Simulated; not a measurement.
# AlZnAg2, HSE06 with spin-orbit coupling: a self-consistent calculation at fixed positions

Program: an electronic-structure code (development build), plane waves with its own PAW datasets. The cell is a known structure type with other elements put in, then strained and with its atoms displaced. It was generated, and needn't be a real material.

## Input

Lengths are in Å, energies in eV and positions fractional. Keys for the starting density, mixing and convergence are left out.

```yaml
crystal:
  lattice:
    - [0.097419, 3.103356, 3.269279]
    - [3.247129, 0.009029, 3.357669]
    - [3.279779, 3.224396, -0.023621]
  atoms:
    - { symbol: Al, position: [0.899105, 0.093896, 0.057111] }
    - { symbol: Zn, position: [0.509034, 0.576869, 0.526485] }
    - { symbol: Ag, position: [0.235271, 0.31193, 0.201302] }
    - { symbol: Ag, position: [0.741755, 0.854137, 0.676966] }
kpoints:
  mp_grid: { grid: [3, 3, 3], shift: [0, 0, 0] }
magnetization:
  noncollinear: true
  spin_orbit: true
scf:
  occupations: { method: fermi_dirac, width: 0.0791 }
hamiltonian:
  pseudopotentials: { kind: paw_fr }
  xc: hse06
basis:
  ecutwfc: 420
```

## Result

The hybrid ran on the mesh above. Its free energy and density were then corrected to a 5×5×5 mesh, by adding the change that a PBE run showed between the two meshes.

- Free energy: -19041.3865 eV per cell, -4760.3466 eV per atom (its zero depends on the PAW datasets)
- Valence electrons: 53
- k-points at the start of the run: 14
- Spin: spinor wavefunctions, with every site's spin moment under 0.01 μB

Electrons near each atom are the smooth valence density's integral over a sphere (radii in Å: Al 1.40, Zn 1.40, Ag 1.40). The spheres may overlap, only waves up to 11 Å⁻¹ are summed, and the values aren't ionic charges.

| Atom | Electrons |
|---|---|
| Al 1 | 2.15 |
| Zn 2 | 11.26 |
| Ag 3 | 18.24 |
| Ag 4 | 18.23 |

Long-wave Fourier components of the smooth valence density, as its integral over the cell times exp(-iG·r), in electrons:

| h k l | d, Å | Re | Im |
|---|---|---|---|
| 0 0 1 | 3.801 | -10.5 | 0.35 |
| 1 1 1 | 3.763 | -8.40 | 5.94 |
| 0 1 0 | 3.744 | -4.17 | 1.89 |
| 1 0 0 | 3.612 | -7.96 | 1.11 |
| 1 1 0 | 3.323 | -15.7 | 7.13 |
| 0 1 1 | 3.212 | -18.9 | -2.21 |
| 1 0 1 | 3.156 | -14.5 | -13.3 |
| 1 2 1 | 2.334 | 19.0 | -17.6 |
| 0 1 -1 | 2.330 | 18.9 | -17.7 |
| 1 1 2 | 2.299 | 23.3 | 0.72 |
| 1 0 -1 | 2.286 | 25.6 | -5.25 |
| 2 1 1 | 2.249 | 24.1 | -4.77 |
| 1 -1 0 | 2.206 | 21.8 | 13.3 |
| 1 2 0 | 2.012 | -6.12 | 9.51 |

This state isn't known to be the ground state.
